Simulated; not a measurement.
# Rb4S4Mn2, PBE +U: a self-consistent calculation at fixed positions

Program: an electronic-structure code (development build), plane waves with its own PAW datasets. The cell is a known structure type with other elements put in, then strained and with its atoms displaced. It was generated, and needn't be a real material.

## Input

Lengths are in Å, energies in eV and positions fractional. Keys for the starting density, mixing and convergence are left out.

```yaml
crystal:
  lattice:
    - [0.010622, 0.000967, 6.574523]
    - [7.293296, -0.006451, 0.011879]
    - [3.635322, 6.812415, -3.280314]
  atoms:
    - { symbol: Rb, position: [0.148398, 0.198487, 0.270893] }
    - { symbol: Rb, position: [0.844858, 0.757672, 0.714716] }
    - { symbol: Rb, position: [0.326854, 0.515754, 0.672922] }
    - { symbol: Rb, position: [0.633164, 0.528417, 0.271009] }
    - { symbol: S, position: [0.993358, 0.272497, 0.85573] }
    - { symbol: S, position: [0.033662, 0.721372, 0.160322] }
    - { symbol: S, position: [0.55241, 0.116685, 0.173408] }
    - { symbol: S, position: [0.35976, 0.95745, 0.757516] }
    - { symbol: Mn, position: [0.216988, 0.015683, 0.98692] }
    - { symbol: Mn, position: [0.788252, 0.02521, 0.014735] }
  symmetry: { detect: false, time_reversal: true }
kpoints:
  mp_grid: { grid: [3, 3, 3], shift: [0.0, 0.0, 0.0] }
magnetization:
  spin_polarized: true
scf:
  occupations: { method: fermi_dirac }
  lower_state_search: "off"
hamiltonian:
  pseudopotentials: { kind: paw }
  xc: pbe
  hubbard: { projectors: atomic, sites: [{ species: Mn, l: d, u_eff: 4.75 }] }
basis:
  ecutwfc: 420
```

## Result

- Free energy: -24479.7269 eV per cell, -2447.9727 eV per atom (its zero depends on the PAW datasets)
- Energy extrapolated to zero smearing: -24479.7268 eV per cell
- Valence electrons: 90
- k-points at the start of the run: 14
- Spin: collinear
- Total spin moment of the cell: about 0.0 μB

Electrons near each atom are the smooth valence density's integral over a sphere (radii in Å: Rb 1.40, S 1.32, Mn 1.40). The spheres may overlap, only waves up to 11 Å⁻¹ are summed, and the values aren't ionic charges. The spin moments are the program's own, from other spheres that don't overlap.

| Atom | Electrons | Spin moment, μB |
|---|---|---|
| Rb 1 | 7.50 | 0.00 |
| Rb 2 | 7.46 | -0.01 |
| Rb 3 | 7.45 | 0.00 |
| Rb 4 | 7.45 | 0.00 |
| S 5 | 5.74 | -0.01 |
| S 6 | 5.39 | 0.00 |
| S 7 | 5.29 | -0.02 |
| S 8 | 5.21 | -0.01 |
| Mn 9 | 14.51 | -3.68 |
| Mn 10 | 13.97 | 4.16 |

Long-wave Fourier components of the smooth valence density, as its integral over the cell times exp(-iG·r), in electrons:

| h k l | d, Å | Re | Im |
|---|---|---|---|
| 0 0 1 | 6.816 | 29.1 | -0.72 |
| 0 1 0 | 6.436 | 22.5 | -3.26 |
| 0 1 1 | 6.426 | 22.2 | -6.14 |
| 1 0 0 | 5.923 | 8.05 | -4.17 |
| 1 0 -1 | 5.921 | 3.92 | -0.50 |
| 1 1 0 | 4.891 | -0.14 | -2.63 |
| 1 -1 -1 | 4.875 | 5.35 | 0.87 |
| 1 1 -1 | 3.976 | 5.72 | 0.52 |
| 1 1 1 | 3.972 | 2.87 | -3.49 |
| 1 -1 0 | 3.968 | 11.9 | -2.47 |
| 1 -1 -2 | 3.963 | -3.45 | 3.05 |
| 0 1 -1 | 3.860 | 33.6 | -5.54 |
| 0 1 2 | 3.854 | 32.6 | -3.13 |
| 1 0 1 | 3.739 | 12.8 | 2.90 |

This state isn't known to be the ground state.
